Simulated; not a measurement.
# CuTiB2O6, PBE: a self-consistent calculation at fixed positions

Program: an electronic-structure code (development build), plane waves with its own PAW datasets. The cell is a known structure type with other elements put in, at an estimated volume. It was generated, and needn't be a real material.

## Input

Lengths are in Å, energies in eV and positions fractional. Keys for the starting density, mixing and convergence are left out.

```yaml
crystal:
  lattice:
    - [2.272666, 3.936372, 0.0]
    - [-2.272666, 3.936372, 0.0]
    - [-2.272666, 1.312121, 4.944566]
  atoms:
    - { symbol: Cu, position: [0.0, 0.0, 0.0] }
    - { symbol: Ti, position: [0.5, 0.0, 0.5] }
    - { symbol: B, position: [0.7658, 0.4684, 0.2974] }
    - { symbol: B, position: [0.2342, 0.5316, 0.7026] }
    - { symbol: O, position: [0.0767, 0.2869, 0.2905] }
    - { symbol: O, position: [0.6364, 0.7862, 0.2905] }
    - { symbol: O, position: [0.5774, 0.3459, 0.2905] }
    - { symbol: O, position: [0.9233, 0.7131, 0.7095] }
    - { symbol: O, position: [0.3636, 0.2138, 0.7095] }
    - { symbol: O, position: [0.4226, 0.6541, 0.7095] }
kpoints:
  mp_grid: { grid: [5, 5, 4], shift: [0.0, 0.5, 0.5] }
magnetization:
  spin_polarized: false
scf:
  occupations: { method: fermi_dirac }
  lower_state_search: "off"
hamiltonian:
  pseudopotentials: { kind: paw }
  xc: pbe
basis:
  ecutwfc: 420
```

## Result

- Free energy: -12838.7381 eV per cell, -1283.8738 eV per atom (its zero depends on the PAW datasets)
- Energy extrapolated to zero smearing: -12838.6594 eV per cell
- Valence electrons: 73
- k-points at the start of the run: 50
- Spin: not polarised

Electrons near each atom are the smooth valence density's integral over a sphere (radii in Å: Cu 1.40, Ti 1.40, B 1.15, O 0.95). The spheres may overlap, only waves up to 11 Å⁻¹ are summed, and the values aren't ionic charges.

| Atom | Electrons |
|---|---|
| Cu 1 | 17.71 |
| Ti 2 | 14.92 |
| B 3 | 7.40 |
| B 4 | 7.40 |
| O 5 | 6.12 |
| O 6 | 6.12 |
| O 7 | 6.12 |
| O 8 | 6.12 |
| O 9 | 6.12 |
| O 10 | 6.12 |

Long-wave Fourier components of the smooth valence density, as its integral over the cell times exp(-iG·r), in electrons:

| h k l | d, Å | Re | Im |
|---|---|---|---|
| 0 0 1 | 4.945 | -2.14 | 0.00 |
| 1 0 0 | 3.805 | 1.00 | 0.00 |
| 0 1 1 | 3.805 | 1.01 | 0.00 |
| 1 1 0 | 3.805 | 1.00 | 0.00 |
| 1 0 -1 | 3.477 | 14.8 | 0.00 |
| 0 1 0 | 3.477 | 14.8 | 0.00 |
| 1 1 1 | 3.477 | 14.8 | 0.00 |
| 1 0 1 | 2.699 | 30.0 | 0.00 |
| 0 1 2 | 2.699 | 30.0 | 0.00 |
| 1 1 -1 | 2.699 | 30.0 | 0.00 |
| 0 0 2 | 2.472 | -2.73 | 0.00 |
| 0 1 -1 | 2.369 | 14.9 | 0.00 |
| 1 0 -2 | 2.369 | 14.9 | 0.00 |
| 1 1 2 | 2.369 | 14.9 | 0.00 |

This state isn't known to be the ground state.
